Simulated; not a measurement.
# Cl6Ru2, PBE: a self-consistent calculation at fixed positions

Program: an electronic-structure code (development build), plane waves with its own PAW datasets. The cell matches entry 1539543 of the Crystallography Open Database, at 0.990 times its volume per atom.

## Input

Lengths are in Å, energies in eV and positions fractional. Keys for the starting density, mixing and convergence are left out.

```yaml
crystal:
  lattice:
    - [6.103417, 0.0, 0.0]
    - [-3.051709, 5.285719, 0.0]
    - [0.0, 0.0, 5.633081]
  atoms:
    - { symbol: Cl, position: [0.31, 0.0, 0.25] }
    - { symbol: Cl, position: [0.31, 0.31, 0.75] }
    - { symbol: Cl, position: [0.0, 0.31, 0.25] }
    - { symbol: Cl, position: [0.69, 0.0, 0.75] }
    - { symbol: Cl, position: [0.69, 0.69, 0.25] }
    - { symbol: Cl, position: [0.0, 0.69, 0.75] }
    - { symbol: Ru, position: [0.0, 0.0, 0.0] }
    - { symbol: Ru, position: [0.0, 0.0, 0.5] }
kpoints:
  mp_grid: { grid: [4, 4, 3], shift: [0.0, 0.0, 0.5] }
magnetization:
  spin_polarized: false
scf:
  occupations: { method: methfessel_paxton, width: 0.2446 }
  lower_state_search: "off"
hamiltonian:
  pseudopotentials: { kind: paw }
  xc: pbe
basis:
  ecutwfc: 420
```

## Result

- Free energy: -18238.7635 eV per cell, -2279.8454 eV per atom (its zero depends on the PAW datasets)
- Energy extrapolated to zero smearing: -18238.7616 eV per cell
- Valence electrons: 74
- k-points at the start of the run: 8
- Spin: not polarised

Electrons near each atom are the smooth valence density's integral over a sphere (radii in Å: Cl 1.28, Ru 1.40). The spheres may overlap, only waves up to 11 Å⁻¹ are summed, and the values aren't ionic charges.

| Atom | Electrons |
|---|---|
| Cl 1 | 6.26 |
| Cl 2 | 6.26 |
| Cl 3 | 6.26 |
| Cl 4 | 6.26 |
| Cl 5 | 6.26 |
| Cl 6 | 6.26 |
| Ru 7 | 15.30 |
| Ru 8 | 15.30 |

Long-wave Fourier components of the smooth valence density, as the integral over the cell of the density times exp(-iG·r), in electrons:

| h k l | d, Å | Re | Im |
|---|---|---|---|
| 0 1 0 | 5.286 | 29.4 | 0.00 |
| 1 0 0 | 5.286 | 29.4 | 0.00 |
| 1 -1 0 | 5.286 | 29.4 | 0.00 |
| 1 1 0 | 3.052 | 9.13 | 0.00 |
| 1 -2 0 | 3.052 | 9.13 | 0.00 |
| 2 -1 0 | 3.052 | 9.13 | 0.00 |
| 0 0 2 | 2.817 | -1.00 | 0.00 |
| 1 1 1 | 2.683 | -14.7 | 0.00 |
| 1 1 -1 | 2.683 | 14.7 | 0.00 |
| 1 -2 1 | 2.683 | -14.7 | 0.00 |
| 1 -2 -1 | 2.683 | 14.7 | 0.00 |
| 2 -1 1 | 2.683 | 14.7 | 0.00 |
| 2 -1 -1 | 2.683 | -14.7 | 0.00 |
| 0 2 0 | 2.643 | 13.9 | 0.00 |

This state isn't known to be the ground state.
